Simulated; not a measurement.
# Pb2Al4Br8, r2SCAN: a self-consistent calculation at fixed positions

Program: an electronic-structure code (development build), plane waves with its own PAW datasets. The cell is a known structure type with other elements put in, at an estimated volume, with no exact symmetry. It was generated, and needn't be a real material.

## Input

Lengths are in Å, energies in eV and positions fractional. Keys for the starting density, mixing and convergence are left out.

```yaml
crystal:
  lattice:
    - [3.619194, 0.0, 5.68885]
    - [0.0, 10.827906, 0.0]
    - [-3.124884, 0.0, 5.68885]
  atoms:
    - { symbol: Pb, position: [0.9401, 0.75, 0.0297] }
    - { symbol: Pb, position: [0.0598, 0.25, 0.9698] }
    - { symbol: Al, position: [0.6547, 0.9454, 0.6402] }
    - { symbol: Al, position: [0.3417, 0.0537, 0.2965] }
    - { symbol: Al, position: [0.3425, 0.4456, 0.2966] }
    - { symbol: Al, position: [0.656, 0.5538, 0.6385] }
    - { symbol: Br, position: [0.6183, 0.9432, 0.0032] }
    - { symbol: Br, position: [0.6196, 0.5554, 0.0022] }
    - { symbol: Br, position: [0.9988, 0.0001, 0.3593] }
    - { symbol: Br, position: [0.9995, 0.4988, 0.3591] }
    - { symbol: Br, position: [0.3812, 0.0561, 0.6219] }
    - { symbol: Br, position: [0.3892, 0.4425, 0.6146] }
    - { symbol: Br, position: [0.3705, 0.2505, 0.1625] }
    - { symbol: Br, position: [0.631, 0.7502, 0.5313] }
kpoints:
  mp_grid: { grid: [3, 2, 3], shift: [0.0, 0.5, 0.0] }
magnetization:
  spin_polarized: false
scf:
  occupations: { method: fermi_dirac }
  lower_state_search: "off"
hamiltonian:
  pseudopotentials: { kind: paw }
  xc: r2scan
basis:
  ecutwfc: 500
```

## Result

- Free energy: -48341.2613 eV per cell, -3452.9472 eV per atom (its zero depends on the PAW datasets)
- Energy extrapolated to zero smearing: -48341.0811 eV per cell
- Valence electrons: 96
- k-points at the start of the run: 9
- Spin: not polarised

Electrons near each atom are the smooth valence density's integral over a sphere (radii in Å: Pb 1.40, Al 1.40, Br 1.40). The spheres may overlap, only waves up to 11 Å⁻¹ are summed, and the values aren't ionic charges.

| Atom | Electrons |
|---|---|
| Pb 1 | 11.99 |
| Pb 2 | 11.99 |
| Al 3 | 2.78 |
| Al 4 | 2.76 |
| Al 5 | 2.79 |
| Al 6 | 2.79 |
| Br 7 | 6.31 |
| Br 8 | 6.31 |
| Br 9 | 6.34 |
| Br 10 | 6.34 |
| Br 11 | 6.31 |
| Br 12 | 6.33 |
| Br 13 | 6.35 |
| Br 14 | 6.35 |

Long-wave Fourier components of the smooth valence density, as its integral over the cell times exp(-iG·r), in electrons:

| h k l | d, Å | Re | Im |
|---|---|---|---|
| 0 1 0 | 10.828 | -0.01 | -0.10 |
| 1 0 0 | 5.911 | 4.88 | 0.28 |
| 0 0 1 | 5.690 | 12.8 | -5.47 |
| 1 0 1 | 5.689 | 13.1 | -5.34 |
| 0 2 0 | 5.414 | -1.38 | 0.28 |
| 1 1 0 | 5.188 | -22.0 | -0.14 |
| 1 -1 0 | 5.188 | 22.3 | -0.27 |
| 0 1 1 | 5.037 | -0.57 | -1.66 |
| 0 1 -1 | 5.037 | 0.79 | -1.98 |
| 1 1 1 | 5.036 | 0.67 | 1.91 |
| 1 -1 1 | 5.036 | -0.58 | -1.94 |
| 1 2 0 | 3.992 | -15.0 | -0.02 |
| 1 -2 0 | 3.992 | -14.9 | 0.33 |
| 0 2 1 | 3.922 | -21.5 | -0.05 |

This state isn't known to be the ground state.
